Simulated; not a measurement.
# Zn2CuAs2O8, r2SCAN: a self-consistent calculation at fixed positions

Program: an electronic-structure code (development build), plane waves with its own PAW datasets. The cell is strained, with displaced atoms. It was generated, and needn't be a real material.

## Input

Lengths are in Å, energies in eV and positions fractional. Keys for the starting density, mixing and convergence are left out.

```yaml
crystal:
  lattice:
    - [5.125652, -0.043859, -0.079641]
    - [0.416137, 6.765145, 0.017865]
    - [-2.098724, -1.736891, 4.625782]
  atoms:
    - { symbol: Zn, position: [0.235244, 0.183676, 0.749775] }
    - { symbol: Zn, position: [0.783085, 0.813623, 0.265741] }
    - { symbol: Cu, position: [0.508545, 0.502969, 0.513823] }
    - { symbol: As, position: [0.874185, 0.260658, 0.127492] }
    - { symbol: As, position: [0.13836, 0.727443, 0.869345] }
    - { symbol: O, position: [0.195375, 0.326423, 0.136567] }
    - { symbol: O, position: [0.830613, 0.67111, 0.89327] }
    - { symbol: O, position: [0.910866, 0.124878, 0.346928] }
    - { symbol: O, position: [0.094124, 0.886622, 0.671642] }
    - { symbol: O, position: [0.639473, 0.149893, 0.784696] }
    - { symbol: O, position: [0.369194, 0.830739, 0.200925] }
    - { symbol: O, position: [0.7276, 0.482415, 0.271592] }
    - { symbol: O, position: [0.265622, 0.487614, 0.693693] }
kpoints:
  mp_grid: { grid: [4, 3, 4], shift: [0.0, 0.5, 0.0] }
magnetization:
  spin_polarized: false
scf:
  occupations: { method: fermi_dirac }
  lower_state_search: "off"
hamiltonian:
  pseudopotentials: { kind: paw }
  xc: r2scan
basis:
  ecutwfc: 500
```

## Result

- Free energy: -27556.8055 eV per cell, -2119.7543 eV per atom (its zero depends on the PAW datasets)
- Energy extrapolated to zero smearing: -27556.7429 eV per cell
- Valence electrons: 121
- k-points at the start of the run: 26
- Spin: not polarised

Electrons near each atom are the smooth valence density's integral over a sphere (radii in Å: Zn 1.40, Cu 1.40, As 1.40, O 0.95). The spheres may overlap, only waves up to 11 Å⁻¹ are summed, and the values aren't ionic charges.

| Atom | Electrons |
|---|---|
| Zn 1 | 11.45 |
| Zn 2 | 11.43 |
| Cu 3 | 18.77 |
| As 4 | 16.76 |
| As 5 | 16.64 |
| O 6 | 5.80 |
| O 7 | 5.81 |
| O 8 | 5.85 |
| O 9 | 5.83 |
| O 10 | 5.80 |
| O 11 | 5.87 |
| O 12 | 5.79 |
| O 13 | 5.74 |

Long-wave Fourier components of the smooth valence density, as its integral over the cell times exp(-iG·r), in electrons:

| h k l | d, Å | Re | Im |
|---|---|---|---|
| 0 1 0 | 6.331 | -14.0 | -0.78 |
| 1 0 0 | 4.672 | 7.60 | -0.23 |
| 0 0 1 | 4.599 | 1.30 | 1.05 |
| 0 1 -1 | 4.567 | 14.0 | 0.67 |
| 1 0 -1 | 4.263 | -8.39 | 0.95 |
| 1 1 -1 | 4.003 | 5.76 | -0.73 |
| 1 -1 0 | 3.952 | 15.6 | -0.06 |
| 1 1 0 | 3.592 | 18.4 | 0.08 |
| 0 1 1 | 3.219 | 7.31 | 0.06 |
| 1 -1 -1 | 3.202 | -44.8 | -0.76 |
| 0 2 -1 | 3.187 | -56.4 | -4.58 |
| 0 2 0 | 3.166 | -15.9 | -1.09 |
| 1 2 -1 | 2.890 | 19.4 | -0.76 |
| 1 -1 1 | 2.828 | -7.92 | -0.56 |

This state isn't known to be the ground state.
